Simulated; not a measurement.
# H2Cl2Cd2, revPBE: a self-consistent calculation at fixed positions

Program: an electronic-structure code (development build), plane waves with its own PAW datasets. The cell is a known structure type with other elements put in, at an estimated volume. It was generated, and needn't be a real material.

## Input

Lengths are in Å, energies in eV and positions fractional. Keys for the starting density, mixing and convergence are left out.

```yaml
crystal:
  lattice:
    - [1.848439, 3.20159, 0.0]
    - [-1.848439, 3.20159, 0.0]
    - [-1.848439, 1.067193, 9.043294]
  atoms:
    - { symbol: H, position: [0.198, 0.604, 0.594] }
    - { symbol: H, position: [0.802, 0.396, 0.406] }
    - { symbol: Cl, position: [0.3893, 0.2214, 0.1679] }
    - { symbol: Cl, position: [0.6107, 0.7786, 0.8321] }
    - { symbol: Cd, position: [0.11723, 0.76554, 0.35169] }
    - { symbol: Cd, position: [0.88277, 0.23446, 0.64831] }
kpoints:
  mp_grid: { grid: [6, 6, 2], shift: [0.0, 0.5, 0.0] }
magnetization:
  spin_polarized: false
scf:
  occupations: { method: fermi_dirac }
  lower_state_search: "off"
hamiltonian:
  pseudopotentials: { kind: paw }
  xc: revpbe
basis:
  ecutwfc: 420
```

## Result

- Free energy: -18718.2699 eV per cell, -3119.7116 eV per atom (its zero depends on the PAW datasets)
- Energy extrapolated to zero smearing: -18718.2698 eV per cell
- Valence electrons: 56
- k-points at the start of the run: 24
- Spin: not polarised

Electrons near each atom are the smooth valence density's integral over a sphere (radii in Å: H 0.66, Cl 1.28, Cd 1.40). The spheres may overlap, only waves up to 11 Å⁻¹ are summed, and the values aren't ionic charges.

| Atom | Electrons |
|---|---|
| H 1 | 0.63 |
| H 2 | 0.63 |
| Cl 3 | 6.19 |
| Cl 4 | 6.19 |
| Cd 5 | 18.57 |
| Cd 6 | 18.57 |

Long-wave Fourier components of the smooth valence density, as its integral over the cell times exp(-iG·r), in electrons:

| h k l | d, Å | Re | Im |
|---|---|---|---|
| 0 0 1 | 9.043 | -17.7 | 0.00 |
| 0 0 2 | 4.522 | -14.1 | 0.00 |
| 0 1 1 | 3.179 | 15.3 | 0.00 |
| 1 1 0 | 3.179 | 15.3 | 0.00 |
| 1 0 0 | 3.179 | 15.3 | 0.00 |
| 0 1 0 | 3.116 | 2.80 | 0.00 |
| 1 0 -1 | 3.116 | 2.80 | 0.00 |
| 1 1 1 | 3.116 | 2.80 | 0.00 |
| 0 0 3 | 3.014 | 18.5 | 0.00 |
| 0 1 2 | 2.895 | -31.6 | 0.00 |
| 1 0 1 | 2.895 | -31.6 | 0.00 |
| 1 1 -1 | 2.895 | -31.6 | 0.00 |
| 0 1 -1 | 2.757 | -14.4 | 0.00 |
| 1 0 -2 | 2.757 | -14.4 | 0.00 |

This state isn't known to be the ground state.
